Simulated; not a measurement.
# Ni6Nb2, a composed functional: a self-consistent calculation at fixed positions

Program: an electronic-structure code (development build), plane waves with its own PAW datasets. The cell matches entry 1537949 of the Crystallography Open Database, at 0.981 times its volume per atom.

## Input

Lengths are in Å, energies in eV and positions fractional. Keys for the starting density, mixing and convergence are left out.

```yaml
crystal:
  lattice:
    - [5.082727, 0.0, 0.0]
    - [0.0, 4.232294, 0.0]
    - [0.0, 0.0, 4.53531]
  atoms:
    - { symbol: Ni, position: [0.25, 0.0, 0.833] }
    - { symbol: Ni, position: [0.75, 0.0, 0.833] }
    - { symbol: Ni, position: [0.75, 0.5, 0.167] }
    - { symbol: Ni, position: [0.25, 0.5, 0.167] }
    - { symbol: Nb, position: [0.0, 0.0, 0.33] }
    - { symbol: Nb, position: [0.5, 0.5, 0.67] }
    - { symbol: Ni, position: [0.0, 0.5, 0.67] }
    - { symbol: Ni, position: [0.5, 0.0, 0.33] }
kpoints:
  mp_grid: { grid: [2, 3, 3], shift: [0, 0, 0] }
magnetization:
  spin_polarized: false
scf:
  occupations: { method: fermi_dirac }
hamiltonian:
  pseudopotentials: { kind: paw }
  xc: { preset: r2scan0, exx: 0.161 }
basis:
  ecutwfc: 500
```

## Result

The hybrid ran on the mesh above. Its free energy and density were then corrected to a 4×4×4 mesh, by adding the change that an r2SCAN run showed between the two meshes.

- Free energy: -44187.1732 eV per cell, -5523.3966 eV per atom (its zero depends on the PAW datasets)
- Valence electrons: 134
- k-points at the start of the run: 8
- Spin: not polarised

Electrons near each atom are the smooth valence density's integral over a sphere (radii in Å: Ni 1.38, Nb 1.40). The spheres may overlap, only waves up to 11 Å⁻¹ are summed, and the values aren't ionic charges.

| Atom | Electrons |
|---|---|
| Ni 1 | 18.10 |
| Ni 2 | 18.10 |
| Ni 3 | 18.10 |
| Ni 4 | 18.10 |
| Nb 5 | 11.53 |
| Nb 6 | 11.53 |
| Ni 7 | 18.08 |
| Ni 8 | 18.08 |

Long-wave Fourier components of the smooth valence density, as its integral over the cell times exp(-iG·r), in electrons:

| h k l | d, Å | Re | Im |
|---|---|---|---|
| 0 0 1 | 4.535 | 7.12 | 0.00 |
| 1 0 1 | 3.384 | 0.00 | 12.0 |
| 1 0 -1 | 3.384 | 0.00 | -12.0 |
| 1 1 0 | 3.252 | -13.8 | 0.00 |
| 1 -1 0 | 3.252 | -13.8 | 0.00 |
| 0 1 1 | 3.094 | 0.00 | 11.7 |
| 0 1 -1 | 3.094 | 0.00 | -11.7 |
| 1 1 1 | 2.643 | 6.85 | 0.00 |
| 1 1 -1 | 2.643 | 6.85 | 0.00 |
| 1 -1 1 | 2.643 | 6.85 | 0.00 |
| 1 -1 -1 | 2.643 | 6.85 | 0.00 |
| 2 0 0 | 2.541 | -14.0 | 0.00 |
| 0 0 2 | 2.268 | -40.5 | 0.00 |
| 2 0 1 | 2.217 | -37.9 | 0.00 |

This state isn't known to be the ground state.
